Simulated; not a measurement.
# O4CaGeLi2, a composed functional: a self-consistent calculation at fixed positions

Program: an electronic-structure code (development build), plane waves with its own PAW datasets. The cell matches entry 1529969 of the Crystallography Open Database, at 1.044 times its volume per atom.

## Input

Lengths are in Å, energies in eV and positions fractional. Keys for the starting density, mixing and convergence are left out.

```yaml
crystal:
  lattice:
    - [-2.607997, 2.607997, 3.345602]
    - [2.607997, -2.607997, 3.345602]
    - [2.607997, 2.607997, -3.345602]
  atoms:
    - { symbol: O, position: [0.348, 0.348, 0.398] }
    - { symbol: O, position: [0.652, 0.05, 0.0] }
    - { symbol: O, position: [0.95, 0.95, 0.602] }
    - { symbol: O, position: [0.05, 0.652, 0.0] }
    - { symbol: Ca, position: [0.5, 0.5, 0.0] }
    - { symbol: Ge, position: [0.0, 0.0, 0.0] }
    - { symbol: Li, position: [0.75, 0.25, 0.5] }
    - { symbol: Li, position: [0.25, 0.75, 0.5] }
kpoints:
  mp_grid: { grid: [5, 5, 5], shift: [0.0, 0.0, 0.0] }
magnetization:
  spin_polarized: false
scf:
  occupations: { method: fermi_dirac }
  lower_state_search: "off"
hamiltonian:
  pseudopotentials: { kind: paw }
  xc: { exchange: r2scan, correlation: pbe }
basis:
  ecutwfc: 500
```

## Result

- Free energy: -8818.1419 eV per cell, -1102.2677 eV per atom (its zero depends on the PAW datasets)
- Energy extrapolated to zero smearing: -8818.1419 eV per cell
- Valence electrons: 54
- k-points at the start of the run: 18
- Spin: not polarised

Electrons near each atom are the smooth valence density's integral over a sphere (radii in Å: O 0.95, Ca 1.40, Ge 1.40, Li 1.40). The spheres may overlap, only waves up to 11 Å⁻¹ are summed, and the values aren't ionic charges.

| Atom | Electrons |
|---|---|
| O 1 | 5.79 |
| O 2 | 5.79 |
| O 3 | 5.79 |
| O 4 | 5.79 |
| Ca 5 | 8.42 |
| Ge 6 | 14.85 |
| Li 7 | 3.53 |
| Li 8 | 3.53 |

Long-wave Fourier components of the smooth valence density, as its integral over the cell times exp(-iG·r), in electrons:

| h k l | d, Å | Re | Im |
|---|---|---|---|
| 0 1 0 | 4.114 | 7.95 | 0.00 |
| 0 1 -1 | 4.114 | 7.95 | 0.00 |
| 1 0 0 | 4.114 | 7.95 | 0.00 |
| 1 0 -1 | 4.114 | 7.95 | 0.00 |
| 0 0 1 | 3.688 | 14.8 | 0.00 |
| 1 -1 0 | 3.688 | 14.8 | 0.00 |
| 1 1 -1 | 3.346 | 6.28 | 0.00 |
| 1 -1 1 | 2.608 | 3.94 | 0.00 |
| 1 -1 -1 | 2.608 | 3.94 | 0.00 |
| 0 2 -1 | 2.478 | 16.2 | -13.6 |
| 1 1 0 | 2.478 | 16.2 | 13.6 |
| 1 1 -2 | 2.478 | 16.2 | 13.6 |
| 2 0 -1 | 2.478 | 16.2 | -13.6 |
| 0 1 1 | 2.203 | 1.67 | 6.38 |

This state isn't known to be the ground state.
